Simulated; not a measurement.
# F6AsK, r2SCAN: a self-consistent calculation at fixed positions

Program: an electronic-structure code (development build), plane waves with its own PAW datasets. The cell matches entry 2310854 of the Crystallography Open Database, at 0.985 times its volume per atom.

## Input

Lengths are in Å, energies in eV and positions fractional. Keys for the starting density, mixing and convergence are left out.

```yaml
crystal:
  lattice:
    - [3.657406, 2.111605, 2.399471]
    - [-3.657406, 2.111605, 2.399471]
    - [0.0, -4.223209, 2.399471]
  atoms:
    - { symbol: F, position: [0.269, 0.269, 0.918] }
    - { symbol: F, position: [0.918, 0.269, 0.269] }
    - { symbol: F, position: [0.269, 0.918, 0.269] }
    - { symbol: F, position: [0.731, 0.731, 0.082] }
    - { symbol: F, position: [0.082, 0.731, 0.731] }
    - { symbol: F, position: [0.731, 0.082, 0.731] }
    - { symbol: As, position: [0.0, 0.0, 0.0] }
    - { symbol: K, position: [0.5, 0.5, 0.5] }
kpoints:
  mp_grid: { grid: [4, 4, 4], shift: [0.0, 0.0, 0.0] }
magnetization:
  spin_polarized: false
scf:
  occupations: { method: fermi_dirac, width: 0.0214 }
  lower_state_search: "off"
hamiltonian:
  pseudopotentials: { kind: paw }
  xc: r2scan
basis:
  ecutwfc: 500
```

## Result

- Free energy: -11268.5051 eV per cell, -1408.5631 eV per atom (its zero depends on the PAW datasets)
- Energy extrapolated to zero smearing: -11268.5051 eV per cell
- Valence electrons: 66
- k-points at the start of the run: 13
- Spin: not polarised

Electrons near each atom are the smooth valence density's integral over a sphere (radii in Å: F 0.96, As 1.40, K 1.40). The spheres may overlap, only waves up to 11 Å⁻¹ are summed, and the values aren't ionic charges.

| Atom | Electrons |
|---|---|
| F 1 | 6.71 |
| F 2 | 6.71 |
| F 3 | 6.71 |
| F 4 | 6.71 |
| F 5 | 6.71 |
| F 6 | 6.71 |
| As 7 | 15.59 |
| K 8 | 7.83 |

Long-wave Fourier components of the smooth valence density, as the integral over the cell of the density times exp(-iG·r), in electrons:

| h k l | d, Å | Re | Im |
|---|---|---|---|
| 0 0 1 | 4.756 | 13.3 | 0.00 |
| 0 1 0 | 4.756 | 13.3 | 0.00 |
| 1 0 0 | 4.756 | 13.3 | 0.00 |
| 0 1 -1 | 3.657 | 14.4 | 0.00 |
| 1 0 -1 | 3.657 | 14.4 | 0.00 |
| 1 -1 0 | 3.657 | 14.4 | 0.00 |
| 1 0 1 | 3.129 | 12.9 | 0.00 |
| 1 1 0 | 3.129 | 12.9 | 0.00 |
| 0 1 1 | 3.129 | 12.9 | 0.00 |
| 1 1 -1 | 2.899 | 15.3 | 0.00 |
| 1 -1 1 | 2.899 | 15.3 | 0.00 |
| 1 -1 -1 | 2.899 | 15.3 | 0.00 |
| 1 1 1 | 2.400 | -22.9 | 0.00 |
| 0 0 2 | 2.378 | -1.26 | 0.00 |

This state isn't known to be the ground state.
